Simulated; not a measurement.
# Al9N8, PBE: a self-consistent calculation at fixed positions

Program: an electronic-structure code (development build), plane waves with its own PAW datasets. The cell is a slab in vacuum. It was generated, and needn't be a real material.

## Input

Lengths are in Å, energies in eV and positions fractional. Keys for the starting density, mixing and convergence are left out.

```yaml
crystal:
  lattice:
    - [9.52580901, 0.0, 0.0]
    - [-4.76290451, 8.2495926, 0.0]
    - [0.0, 0.0, 12.0]
  atoms:
    - { symbol: Al, position: [0.995273847, 0.997636924, 0.5], spin: 0.3333 }
    - { symbol: Al, position: [0.0, 0.333333333, 0.5] }
    - { symbol: Al, position: [0.0, 0.666666667, 0.5] }
    - { symbol: Al, position: [0.333333333, 0.0, 0.5] }
    - { symbol: Al, position: [0.333333333, 0.333333333, 0.5] }
    - { symbol: Al, position: [0.333333333, 0.666666667, 0.5] }
    - { symbol: Al, position: [0.669029743, 0.997636924, 0.5], spin: 0.3333 }
    - { symbol: Al, position: [0.666666667, 0.333333333, 0.5] }
    - { symbol: Al, position: [0.669029743, 0.67139282, 0.5], spin: 0.3333 }
    - { symbol: "N", position: [0.111111111, 0.222222222, 0.5] }
    - { symbol: "N", position: [0.111111111, 0.555555556, 0.5] }
    - { symbol: "N", position: [0.111111111, 0.888888889, 0.5] }
    - { symbol: "N", position: [0.444444444, 0.222222222, 0.5] }
    - { symbol: "N", position: [0.444444444, 0.555555556, 0.5] }
    - { symbol: "N", position: [0.444444444, 0.888888889, 0.5] }
    - { symbol: "N", position: [0.777777778, 0.222222222, 0.5] }
    - { symbol: "N", position: [0.777777778, 0.555555556, 0.5] }
kpoints:
  mp_grid: { grid: [3, 3, 1], shift: [0.0, 0.0, 0.0] }
magnetization:
  spin_polarized: true
scf:
  occupations: { method: gaussian, width: 0.0149 }
hamiltonian:
  pseudopotentials: { kind: paw }
  xc: pbe
basis:
  ecutwfc: 420
total_charge: 2
```

## Result

- Free energy: -7914.6518 eV per cell, -465.5678 eV per atom (its zero depends on the PAW datasets)
- Energy extrapolated to zero smearing: -7914.6482 eV per cell
- Valence electrons: 65
- k-points at the start of the run: 3
- Spin: collinear
- Total spin moment of the cell: about 1.0 μB

Electrons near each atom are the smooth valence density's integral over a sphere (radii in Å: Al 1.40, N 1.02). The spheres may overlap, only waves up to 11 Å⁻¹ are summed, and the values aren't ionic charges. The spin moments are the program's own, from other spheres that don't overlap.

| Atom | Electrons | Spin moment, μB |
|---|---|---|
| Al 1 | 2.49 | 0.00 |
| Al 2 | 3.14 | 0.00 |
| Al 3 | 3.14 | 0.00 |
| Al 4 | 3.10 | 0.00 |
| Al 5 | 3.10 | 0.00 |
| Al 6 | 3.14 | 0.00 |
| Al 7 | 2.49 | 0.00 |
| Al 8 | 3.10 | 0.00 |
| Al 9 | 2.49 | 0.00 |
| N 10 | 5.01 | 0.07 |
| N 11 | 5.03 | 0.12 |
| N 12 | 5.01 | 0.07 |
| N 13 | 5.03 | 0.12 |
| N 14 | 5.01 | 0.07 |
| N 15 | 5.01 | 0.07 |
| N 16 | 5.01 | 0.07 |
| N 17 | 5.01 | 0.07 |

Long-wave Fourier components of the smooth valence density, as its integral over the cell times exp(-iG·r), in electrons:

| h k l | d, Å | Re | Im |
|---|---|---|---|
| 0 0 1 | 12.000 | -62.1 | 0.00 |
| 0 1 0 | 8.250 | -3.76 | -3.10 |
| 1 0 0 | 8.250 | -0.81 | -4.81 |
| 1 -1 0 | 8.250 | -3.76 | -3.10 |
| 1 0 1 | 6.798 | 0.79 | 4.68 |
| 1 0 -1 | 6.798 | 0.79 | 4.68 |
| 0 1 1 | 6.798 | 3.66 | 3.03 |
| 0 1 -1 | 6.798 | 3.66 | 3.03 |
| 1 -1 1 | 6.798 | 3.66 | 3.03 |
| 1 -1 -1 | 6.798 | 3.66 | 3.03 |
| 0 0 2 | 6.000 | 54.3 | 0.00 |
| 0 1 2 | 4.852 | -3.39 | -2.80 |
| 0 1 -2 | 4.852 | -3.39 | -2.80 |
| 1 0 2 | 4.852 | -0.73 | -4.34 |

This state isn't known to be the ground state.
